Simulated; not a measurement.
# PbMgC2O6, r2SCAN: a self-consistent calculation at fixed positions

Program: an electronic-structure code (development build), plane waves with its own PAW datasets. The cell is a known structure type with other elements put in, then strained and with its atoms displaced. It was generated, and needn't be a real material.

## Input

Lengths are in Å, energies in eV and positions fractional. Keys for the starting density, mixing and convergence are left out.

```yaml
crystal:
  lattice:
    - [2.413957, 4.16799, 0.040964]
    - [-2.487135, 4.210239, 0.019635]
    - [0.047671, -2.754558, 5.393548]
  atoms:
    - { symbol: Pb, position: [0.00504, 0.004046, 0.99927] }
    - { symbol: Mg, position: [0.500403, 0.486868, 0.490527] }
    - { symbol: C, position: [0.246187, 0.23905, 0.728816] }
    - { symbol: C, position: [0.761333, 0.757358, 0.277226] }
    - { symbol: O, position: [0.754057, 0.775257, 0.836538] }
    - { symbol: O, position: [0.306284, 0.760772, 0.830204] }
    - { symbol: O, position: [0.769614, 0.304096, 0.826396] }
    - { symbol: O, position: [0.232664, 0.248333, 0.174339] }
    - { symbol: O, position: [0.696903, 0.240221, 0.165424] }
    - { symbol: O, position: [0.228248, 0.698658, 0.168276] }
kpoints:
  mp_grid: { grid: [5, 5, 4], shift: [0.0, 0.5, 0.5] }
magnetization:
  spin_polarized: false
scf:
  occupations: { method: gaussian, width: 0.1029 }
  lower_state_search: "off"
hamiltonian:
  pseudopotentials: { kind: paw }
  xc: r2scan
basis:
  ecutwfc: 500
```

## Result

- Free energy: -17724.1519 eV per cell, -1772.4152 eV per atom (its zero depends on the PAW datasets)
- Energy extrapolated to zero smearing: -17724.1333 eV per cell
- Valence electrons: 68
- k-points at the start of the run: 50
- Spin: not polarised

Electrons near each atom are the smooth valence density's integral over a sphere (radii in Å: Pb 1.40, Mg 1.40, C 1.06, O 0.95). The spheres may overlap, only waves up to 11 Å⁻¹ are summed, and the values aren't ionic charges.

| Atom | Electrons |
|---|---|
| Pb 1 | 15.24 |
| Mg 2 | 9.02 |
| C 3 | 2.75 |
| C 4 | 2.76 |
| O 5 | 5.68 |
| O 6 | 5.76 |
| O 7 | 5.71 |
| O 8 | 5.75 |
| O 9 | 5.75 |
| O 10 | 5.70 |

Long-wave Fourier components of the smooth valence density, as its integral over the cell times exp(-iG·r), in electrons:

| h k l | d, Å | Re | Im |
|---|---|---|---|
| 0 0 1 | 5.413 | 17.6 | -0.48 |
| 0 1 0 | 4.122 | 0.09 | -0.95 |
| 1 0 0 | 4.079 | 0.34 | -0.22 |
| 1 1 -1 | 4.042 | -0.36 | -0.80 |
| 0 1 -1 | 3.775 | 19.8 | -0.51 |
| 1 1 0 | 3.744 | 19.7 | 0.37 |
| 1 0 -1 | 3.707 | 19.9 | 0.04 |
| 1 0 1 | 2.940 | 9.12 | -0.14 |
| 0 1 1 | 2.939 | 9.13 | 1.56 |
| 1 1 -2 | 2.894 | 8.70 | 0.10 |
| 0 0 2 | 2.707 | -3.12 | 1.00 |
| 1 1 1 | 2.585 | 8.47 | -0.84 |
| 0 1 -2 | 2.584 | 8.47 | 0.06 |
| 1 0 -2 | 2.551 | 7.70 | 1.29 |

This state isn't known to be the ground state.
